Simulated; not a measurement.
# Co3TbIr2, a composed functional: a self-consistent calculation at fixed positions

Program: an electronic-structure code (development build), plane waves with its own PAW datasets. The cell is a known structure type with other elements put in, at an estimated volume. It was generated, and needn't be a real material.

## Input

Lengths are in Å, energies in eV and positions fractional. Keys for the starting density, mixing and convergence are left out.

```yaml
crystal:
  lattice:
    - [4.357937, 7.548166, 0.0]
    - [-4.357937, 7.548166, 0.0]
    - [0.0, 0.0, 4.018223]
  atoms:
    - { symbol: Co, position: [0.5, 0.5, 0.5] }
    - { symbol: Co, position: [0.5, 0.0, 0.5] }
    - { symbol: Co, position: [0.0, 0.5, 0.5] }
    - { symbol: Tb, position: [0.0, 0.0, 0.0] }
    - { symbol: Ir, position: [0.3333, 0.3334, 0.0] }
    - { symbol: Ir, position: [0.6666, 0.6667, 0.0] }
kpoints:
  mp_grid: { grid: [3, 3, 5], shift: [0.0, 0.0, 0.0] }
magnetization:
  spin_polarized: false
scf:
  occupations: { method: cold, width: 0.0608 }
  lower_state_search: "off"
hamiltonian:
  pseudopotentials: { kind: paw }
  xc:
    exchange: { pbe: { weight: 1.0, kappa: 0.883, mu: 0.1205 } }
    correlation: pbesol
basis:
  ecutwfc: 420
```

## Result

- Free energy: -48670.3498 eV per cell, -8111.7250 eV per atom (its zero depends on the PAW datasets)
- Energy extrapolated to zero smearing: -48670.3338 eV per cell
- Valence electrons: 104
- k-points at the start of the run: 12
- Spin: not polarised

Electrons near each atom are the smooth valence density's integral over a sphere (radii in Å: Co 1.39, Tb 1.40, Ir 1.40). The spheres may overlap, only waves up to 11 Å⁻¹ are summed, and the values aren't ionic charges.

| Atom | Electrons |
|---|---|
| Co 1 | 15.69 |
| Co 2 | 15.69 |
| Co 3 | 15.69 |
| Tb 4 | 16.71 |
| Ir 5 | 15.29 |
| Ir 6 | 15.29 |

Long-wave Fourier components of the smooth valence density, as its integral over the cell times exp(-iG·r), in electrons:

| h k l | d, Å | Re | Im |
|---|---|---|---|
| 0 1 0 | 7.548 | -14.7 | 0.00 |
| 1 0 0 | 7.548 | -14.7 | 0.00 |
| 1 1 0 | 7.548 | -14.7 | 0.00 |
| 1 -1 0 | 4.358 | 25.9 | 0.02 |
| 1 2 0 | 4.358 | 25.9 | -0.01 |
| 2 1 0 | 4.358 | 25.9 | 0.01 |
| 0 0 1 | 4.018 | -3.74 | 0.00 |
| 0 2 0 | 3.774 | 43.0 | 0.01 |
| 2 0 0 | 3.774 | 43.0 | -0.01 |
| 2 2 0 | 3.774 | 43.0 | 0.00 |
| 0 1 1 | 3.547 | 15.0 | 0.00 |
| 0 1 -1 | 3.547 | 15.0 | 0.00 |
| 1 0 1 | 3.547 | 15.0 | 0.00 |
| 1 0 -1 | 3.547 | 15.0 | 0.00 |

This state isn't known to be the ground state.
